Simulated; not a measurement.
# RbAl2Se4, a composed functional: a self-consistent calculation at fixed positions

Program: an electronic-structure code (development build), plane waves with its own PAW datasets. The cell is a known structure type with other elements put in, at an estimated volume. It was generated, and needn't be a real material.

## Input

Lengths are in Å, energies in eV and positions fractional. Keys for the starting density, mixing and convergence are left out.

```yaml
crystal:
  lattice:
    - [0.0, 5.807195, 0.0]
    - [5.807195, 0.0, 0.0]
    - [2.903597, 2.903597, -5.751265]
  atoms:
    - { symbol: Rb, position: [0.0, 0.0, 0.0] }
    - { symbol: Al, position: [0.75, 0.25, 0.5] }
    - { symbol: Se, position: [0.38, 0.39, 0.74] }
    - { symbol: Se, position: [0.61, 0.12, 0.26] }
    - { symbol: Se, position: [0.88, 0.87, 0.74] }
    - { symbol: Se, position: [0.13, 0.62, 0.26] }
    - { symbol: Al, position: [0.5, 0.5, 0.0] }
kpoints:
  mp_grid: { grid: [2, 2, 2], shift: [0, 0, 0] }
magnetization:
  spin_polarized: false
scf:
  occupations: { method: fermi_dirac }
hamiltonian:
  pseudopotentials: { kind: paw }
  xc: { exchange: pbesol, correlation: pbesol, exx: { coeff: 0.201 } }
basis:
  ecutwfc: 420
```

## Result

The hybrid ran on the mesh above. Its free energy and density were then corrected to a 4×4×3 mesh, by adding the change that a PBEsol run showed between the two meshes.

- Free energy: -26029.7600 eV per cell, -3718.5371 eV per atom (its zero depends on the PAW datasets)
- Valence electrons: 79
- k-points at the start of the run: 4
- Spin: not polarised

Electrons near each atom are the smooth valence density's integral over a sphere (radii in Å: Rb 1.40, Al 1.40, Se 1.40). The spheres may overlap, only waves up to 11 Å⁻¹ are summed, and the values aren't ionic charges.

| Atom | Electrons |
|---|---|
| Rb 1 | 7.87 |
| Al 2 | 1.95 |
| Se 3 | 15.05 |
| Se 4 | 15.05 |
| Se 5 | 15.05 |
| Se 6 | 15.05 |
| Al 7 | 1.97 |

Long-wave Fourier components of the smooth valence density, as its integral over the cell times exp(-iG·r), in electrons:

| h k l | d, Å | Re | Im |
|---|---|---|---|
| 0 0 1 | 5.751 | 3.38 | 0.00 |
| 0 1 0 | 5.184 | 3.86 | -0.28 |
| 0 1 1 | 5.184 | 3.86 | 0.28 |
| 1 0 0 | 5.184 | 3.86 | 0.28 |
| 1 0 1 | 5.184 | 3.86 | -0.28 |
| 1 1 1 | 4.106 | 5.72 | 0.00 |
| 1 -1 0 | 4.106 | 5.72 | 0.00 |
| 1 1 2 | 3.342 | 5.99 | -46.5 |
| 1 -1 1 | 3.342 | 5.99 | 46.5 |
| 1 -1 -1 | 3.342 | 5.99 | -46.5 |
| 1 1 0 | 3.342 | 5.99 | 46.5 |
| 0 1 2 | 3.200 | 5.16 | -1.32 |
| 0 1 -1 | 3.200 | 5.16 | 1.32 |
| 1 0 2 | 3.200 | 5.16 | 1.32 |

This state isn't known to be the ground state.
